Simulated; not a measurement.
# Cu4O6, LDA +U: a self-consistent calculation at fixed positions

Program: an electronic-structure code (development build), plane waves with its own PAW datasets. The cell is a known structure type with other elements put in, at an estimated volume. It was generated, and needn't be a real material.

## Input

Lengths are in Å, energies in eV and positions fractional. Keys for the starting density, mixing and convergence are left out.

```yaml
crystal:
  lattice:
    - [0.0, 2.834513, 0.0]
    - [5.699638, -1.417257, 0.0]
    - [1.293539, 0.0, -5.254465]
  atoms:
    - { symbol: Cu, position: [0.0905, 0.181, 0.2054], spin: 1.0 }
    - { symbol: Cu, position: [0.9095, 0.819, 0.7946], spin: -1.0 }
    - { symbol: Cu, position: [0.65866, 0.31732, 0.68598], spin: 1.0 }
    - { symbol: Cu, position: [0.34134, 0.68268, 0.31402], spin: -1.0 }
    - { symbol: O, position: [0.1645, 0.329, 0.8902] }
    - { symbol: O, position: [0.8355, 0.671, 0.1098] }
    - { symbol: O, position: [0.1733, 0.3466, 0.4368] }
    - { symbol: O, position: [0.8267, 0.6534, 0.5632] }
    - { symbol: O, position: [0.4959, 0.9918, 0.7434] }
    - { symbol: O, position: [0.5041, 0.0082, 0.2566] }
kpoints:
  mp_grid: { grid: [7, 3, 4], shift: [0.0, 0.0, 0.0] }
magnetization:
  spin_polarized: true
scf:
  occupations: { method: fermi_dirac }
hamiltonian:
  pseudopotentials: { kind: paw }
  xc: lda
  hubbard:
    projectors: all-electron-ortho-atomic
    sites:
      - { species: Cu, l: d, u_eff: 1.44 }
      - { species: O, l: p, u_eff: 0.0 }
    v: [{ species: [Cu, O], l: [d, p], v: 0.81, r_cut: 2.052 }]
basis:
  ecutwfc: 420
```

## Result

- Free energy: -29539.9788 eV per cell, -2953.9979 eV per atom (its zero depends on the PAW datasets)
- Energy extrapolated to zero smearing: -29539.8717 eV per cell
- Valence electrons: 112
- k-points at the start of the run: 43
- Spin: collinear
- Total spin moment of the cell: about 0.0 μB

Electrons near each atom are the smooth valence density's integral over a sphere (radii in Å: Cu 1.40, O 0.95). The spheres may overlap, only waves up to 11 Å⁻¹ are summed, and the values aren't ionic charges. The spin moments are the program's own, from other spheres that don't overlap.

| Atom | Electrons | Spin moment, μB |
|---|---|---|
| Cu 1 | 21.14 | 0.14 |
| Cu 2 | 21.14 | -0.14 |
| Cu 3 | 20.56 | 0.12 |
| Cu 4 | 20.56 | -0.12 |
| O 5 | 5.77 | 0.09 |
| O 6 | 5.77 | -0.09 |
| O 7 | 5.75 | 0.05 |
| O 8 | 5.75 | -0.05 |
| O 9 | 5.83 | -0.04 |
| O 10 | 5.83 | 0.04 |

Long-wave Fourier components of the smooth valence density, as its integral over the cell times exp(-iG·r), in electrons:

| h k l | d, Å | Re | Im |
|---|---|---|---|
| 0 1 0 | 5.534 | -0.15 | 0.00 |
| 0 0 1 | 5.255 | -5.95 | 0.00 |
| 0 1 1 | 4.367 | 11.1 | 0.00 |
| 0 1 -1 | 3.424 | 8.70 | 0.00 |
| 0 2 0 | 2.767 | -35.3 | 0.00 |
| 1 0 0 | 2.746 | 8.04 | 0.00 |
| 1 -1 0 | 2.746 | 8.04 | 0.00 |
| 0 2 1 | 2.732 | -40.3 | 0.00 |
| 0 1 2 | 2.629 | -32.8 | 0.00 |
| 0 0 2 | 2.627 | -42.3 | 0.00 |
| 1 0 1 | 2.495 | -20.3 | 0.00 |
| 1 -1 -1 | 2.495 | -20.3 | 0.00 |
| 1 0 -1 | 2.377 | 42.7 | 0.00 |
| 1 -1 1 | 2.377 | 42.7 | 0.00 |

This state isn't known to be the ground state.
